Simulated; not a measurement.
# S2Ti, a composed functional: a self-consistent calculation at fixed positions

Program: an electronic-structure code (development build), plane waves with its own PAW datasets. The cell is a known structure type with other elements put in, at an estimated volume. It was generated, and needn't be a real material.

## Input

Lengths are in Å, energies in eV and positions fractional. Keys for the starting density, mixing and convergence are left out.

```yaml
crystal:
  lattice:
    - [3.183167, 0.0, 0.0]
    - [-1.591584, 2.756708, 0.0]
    - [0.0, 0.0, 5.819835]
  atoms:
    - { symbol: S, position: [0.3333, 0.6667, 0.25] }
    - { symbol: S, position: [0.6667, 0.3333, 0.75] }
    - { symbol: Ti, position: [0.0, 0.0, 0.0], spin: 1.0 }
kpoints:
  mp_grid: { grid: [6, 6, 3], shift: [0, 0, 0] }
magnetization:
  spin_polarized: true
scf:
  occupations: { method: fermi_dirac, width: 0.0243 }
hamiltonian:
  pseudopotentials: { kind: paw }
  xc: { preset: r2scan0, exx: 0.389 }
basis:
  ecutwfc: 500
```

## Result

- Free energy: -4317.3764 eV per cell, -1439.1255 eV per atom (its zero depends on the PAW datasets)
- Energy extrapolated to zero smearing: -4317.3764 eV per cell
- Valence electrons: 24
- k-points at the start of the run: 34
- Spin: collinear, with every site's spin moment under 0.01 μB

Electrons near each atom are the smooth valence density's integral over a sphere (radii in Å: S 1.32, Ti 1.40). The spheres may overlap, only waves up to 11 Å⁻¹ are summed, and the values aren't ionic charges.

| Atom | Electrons |
|---|---|
| S 1 | 5.55 |
| S 2 | 5.55 |
| Ti 3 | 11.36 |

Long-wave Fourier components of the smooth valence density, as its integral over the cell times exp(-iG·r), in electrons:

| h k l | d, Å | Re | Im |
|---|---|---|---|
| 0 0 1 | 5.820 | 10.1 | 0.00 |
| 0 0 2 | 2.910 | 1.97 | 0.00 |
| 0 1 0 | 2.757 | 4.40 | 0.00 |
| 1 0 0 | 2.757 | 4.40 | 0.00 |
| 1 -1 0 | 2.757 | 4.40 | 0.00 |
| 0 1 1 | 2.491 | 9.10 | 0.00 |
| 0 1 -1 | 2.491 | 2.88 | 0.00 |
| 1 0 1 | 2.491 | 2.88 | 0.00 |
| 1 0 -1 | 2.491 | 9.10 | 0.00 |
| 1 -1 1 | 2.491 | 9.10 | 0.00 |
| 1 -1 -1 | 2.491 | 2.88 | 0.00 |
| 0 1 2 | 2.001 | 5.69 | 0.00 |
| 0 1 -2 | 2.001 | 5.38 | 0.00 |
| 1 0 2 | 2.001 | 5.38 | 0.00 |

This state isn't known to be the ground state. A hybrid can settle in a wrong state on a partly filled d or f shell, so these values are doubtful.
